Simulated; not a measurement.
# In2Gd6Fe, a composed functional: a self-consistent calculation at fixed positions

Program: an electronic-structure code (development build), plane waves with its own PAW datasets. The cell is a known structure type with other elements put in, at an estimated volume. It was generated, and needn't be a real material.

## Input

Lengths are in Å, energies in eV and positions fractional. Keys for the starting density, mixing and convergence are left out.

```yaml
crystal:
  lattice:
    - [4.087445, 7.079662, 0.0]
    - [-4.087445, 7.079662, 0.0]
    - [0.0, 0.0, 4.144906]
  atoms:
    - { symbol: In, position: [0.3333, 0.3334, 0.5] }
    - { symbol: In, position: [0.6667, 0.6666, 0.5] }
    - { symbol: Gd, position: [0.23738, 0.76262, 0.5] }
    - { symbol: Gd, position: [0.76262, 0.0, 0.5] }
    - { symbol: Gd, position: [0.0, 0.23738, 0.5] }
    - { symbol: Gd, position: [0.59884, 0.40116, 0.0] }
    - { symbol: Gd, position: [0.40116, 0.0, 0.0] }
    - { symbol: Gd, position: [0.0, 0.59884, 0.0] }
    - { symbol: Fe, position: [0.0, 0.0, 0.0] }
kpoints:
  mp_grid: { grid: [3, 3, 4], shift: [0.0, 0.0, 0.0] }
magnetization:
  spin_polarized: false
scf:
  occupations: { method: fermi_dirac, width: 0.0101 }
  lower_state_search: "off"
hamiltonian:
  pseudopotentials: { kind: paw }
  xc: { exchange: slater, correlation: pbe }
basis:
  ecutwfc: 420
```

## Result

- Free energy: -69473.4924 eV per cell, -7719.2769 eV per atom (its zero depends on the PAW datasets)
- Energy extrapolated to zero smearing: -69473.4415 eV per cell
- Valence electrons: 150
- k-points at the start of the run: 12
- Spin: not polarised

Electrons near each atom are the smooth valence density's integral over a sphere (radii in Å: In 1.40, Gd 1.40, Fe 1.40). The spheres may overlap, only waves up to 11 Å⁻¹ are summed, and the values aren't ionic charges.

| Atom | Electrons |
|---|---|
| In 1 | 11.60 |
| In 2 | 11.60 |
| Gd 3 | 15.93 |
| Gd 4 | 15.93 |
| Gd 5 | 15.93 |
| Gd 6 | 15.81 |
| Gd 7 | 15.81 |
| Gd 8 | 15.81 |
| Fe 9 | 15.59 |

Long-wave Fourier components of the smooth valence density, as its integral over the cell times exp(-iG·r), in electrons:

| h k l | d, Å | Re | Im |
|---|---|---|---|
| 0 1 0 | 7.080 | 11.9 | 0.00 |
| 1 0 0 | 7.080 | 11.9 | 0.00 |
| 1 1 0 | 7.080 | 11.9 | 0.00 |
| 0 0 1 | 4.145 | -5.94 | 0.00 |
| 1 2 0 | 4.087 | 4.48 | -3.59 |
| 1 -1 0 | 4.087 | 4.48 | -3.59 |
| 2 1 0 | 4.087 | 4.48 | 3.59 |
| 0 1 1 | 3.577 | -0.17 | 0.00 |
| 0 1 -1 | 3.577 | -0.17 | 0.00 |
| 1 0 1 | 3.577 | -0.18 | 0.00 |
| 1 0 -1 | 3.577 | -0.18 | 0.00 |
| 1 1 1 | 3.577 | -0.18 | 0.00 |
| 1 1 -1 | 3.577 | -0.18 | 0.00 |
| 0 2 0 | 3.540 | 11.9 | 0.00 |

This state isn't known to be the ground state.
